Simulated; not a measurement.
# O4Ti2, a composed functional: a self-consistent calculation at fixed positions

Program: an electronic-structure code (development build), plane waves with its own PAW datasets. The cell matches entry 1526931 of the Crystallography Open Database, at 0.979 times its volume per atom.

## Input

Lengths are in Å, energies in eV and positions fractional. Keys for the starting density, mixing and convergence are left out.

```yaml
crystal:
  lattice:
    - [0.0, 3.744165, 0.0]
    - [3.744165, 0.0, 0.0]
    - [1.872083, 1.872083, -4.681448]
  atoms:
    - { symbol: O, position: [0.4156, 0.1656, 0.6688] }
    - { symbol: O, position: [0.1656, 0.4156, 0.1688] }
    - { symbol: O, position: [0.5844, 0.8344, 0.3312] }
    - { symbol: O, position: [0.8344, 0.5844, 0.8312] }
    - { symbol: Ti, position: [0.625, 0.375, 0.25], spin: 1.0 }
    - { symbol: Ti, position: [0.375, 0.625, 0.75], spin: 1.0 }
kpoints:
  mp_grid: { grid: [3, 3, 2], shift: [0, 0, 0] }
magnetization:
  spin_polarized: true
scf:
  occupations: { method: fermi_dirac }
hamiltonian:
  pseudopotentials: { kind: paw }
  xc:
    exchange: pbe
    correlation: pbe
    exx: { coeff: 0.101, omega: 0.304 }
total_charge: 1
basis:
  ecutwfc: 420
```

## Result

The hybrid ran on the mesh above. Its free energy and density were then corrected to a 5×5×4 mesh, by adding the change that a PBE run showed between the two meshes.

- Free energy: -7283.9529 eV per cell, -1213.9921 eV per atom (its zero depends on the PAW datasets)
- Valence electrons: 47
- k-points at the start of the run: 8
- Spin: collinear
- Total spin moment of the cell: about -1.0 μB

Electrons near each atom are the smooth valence density's integral over a sphere (radii in Å: O 0.95, Ti 1.40). The spheres may overlap, only waves up to 11 Å⁻¹ are summed, and the values aren't ionic charges. The spin moments are the program's own, from other spheres that don't overlap.

| Atom | Electrons | Spin moment, μB |
|---|---|---|
| O 1 | 5.71 | -0.26 |
| O 2 | 5.71 | -0.26 |
| O 3 | 5.71 | -0.26 |
| O 4 | 5.71 | -0.26 |
| Ti 5 | 12.06 | 0.05 |
| Ti 6 | 12.06 | 0.05 |

Long-wave Fourier components of the smooth valence density, as its integral over the cell times exp(-iG·r), in electrons:

| h k l | d, Å | Re | Im |
|---|---|---|---|
| 0 1 0 | 3.477 | -14.5 | 0.00 |
| 1 0 0 | 3.477 | -14.5 | 0.00 |
| 0 1 1 | 3.477 | -14.5 | 0.00 |
| 1 0 1 | 3.477 | 14.5 | 0.00 |
| 0 1 -1 | 2.397 | 0.91 | 0.00 |
| 0 1 2 | 2.397 | 0.91 | 0.00 |
| 1 0 2 | 2.397 | 0.91 | 0.00 |
| 1 0 -1 | 2.397 | -0.91 | 0.00 |
| 0 0 2 | 2.341 | -19.0 | 0.00 |
| 1 1 0 | 2.304 | -1.27 | 0.00 |
| 1 1 2 | 2.304 | 1.27 | 0.00 |
| 1 -1 1 | 2.304 | 1.27 | 0.00 |
| 1 -1 -1 | 2.304 | -1.27 | 0.00 |
| 0 2 1 | 1.872 | 19.8 | 0.00 |

This state isn't known to be the ground state.
